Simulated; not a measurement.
# W2Yb2O2, r2SCAN: a self-consistent calculation at fixed positions

Program: an electronic-structure code (development build), plane waves with its own PAW datasets. The cell is a known structure type with other elements put in, at an estimated volume. It was generated, and needn't be a real material.

## Input

Lengths are in Å, energies in eV and positions fractional. Keys for the starting density, mixing and convergence are left out.

```yaml
crystal:
  lattice:
    - [3.469735, 0.0, 0.0]
    - [0.0, 3.469735, 0.0]
    - [0.0, 0.0, 7.61752]
  atoms:
    - { symbol: W, position: [0.0, 0.5, 0.67] }
    - { symbol: W, position: [0.5, 0.0, 0.33] }
    - { symbol: Yb, position: [0.0, 0.5, 0.133] }
    - { symbol: Yb, position: [0.5, 0.0, 0.867] }
    - { symbol: O, position: [0.0, 0.0, 0.0] }
    - { symbol: O, position: [0.5, 0.5, 0.0] }
kpoints:
  mp_grid: { grid: [5, 5, 3], shift: [0.0, 0.0, 0.5] }
magnetization:
  spin_polarized: false
scf:
  occupations: { method: fermi_dirac }
  lower_state_search: standard
hamiltonian:
  pseudopotentials: { kind: paw }
  xc: r2scan
basis:
  ecutwfc: 500
```

## Result

- Free energy: -49535.6842 eV per cell, -8255.9474 eV per atom (its zero depends on the PAW datasets)
- Energy extrapolated to zero smearing: -49535.5303 eV per cell
- Valence electrons: 88
- k-points at the start of the run: 12
- Spin: not polarised

Electrons near each atom are the smooth valence density's integral over a sphere (radii in Å: W 1.40, Yb 1.40, O 0.95). The spheres may overlap, only waves up to 11 Å⁻¹ are summed, and the values aren't ionic charges.

| Atom | Electrons |
|---|---|
| W 1 | 12.05 |
| W 2 | 12.05 |
| Yb 3 | 23.17 |
| Yb 4 | 23.17 |
| O 5 | 6.00 |
| O 6 | 6.00 |

Long-wave Fourier components of the smooth valence density, as its integral over the cell times exp(-iG·r), in electrons:

| h k l | d, Å | Re | Im |
|---|---|---|---|
| 0 0 1 | 7.617 | 29.3 | 0.00 |
| 0 0 2 | 3.809 | -3.50 | 0.00 |
| 0 1 1 | 3.158 | 0.00 | 11.8 |
| 0 1 -1 | 3.158 | 0.00 | -11.8 |
| 1 0 1 | 3.158 | 0.00 | -11.8 |
| 1 0 -1 | 3.158 | 0.00 | 11.8 |
| 0 1 2 | 2.565 | 0.00 | 39.5 |
| 0 1 -2 | 2.565 | 0.00 | -39.5 |
| 1 0 2 | 2.565 | 0.00 | -39.5 |
| 1 0 -2 | 2.565 | 0.00 | 39.5 |
| 0 0 3 | 2.539 | -3.71 | 0.00 |
| 1 1 0 | 2.454 | -31.7 | 0.00 |
| 1 -1 0 | 2.454 | -31.7 | 0.00 |
| 1 1 1 | 2.335 | -6.00 | 0.00 |

This state isn't known to be the ground state.
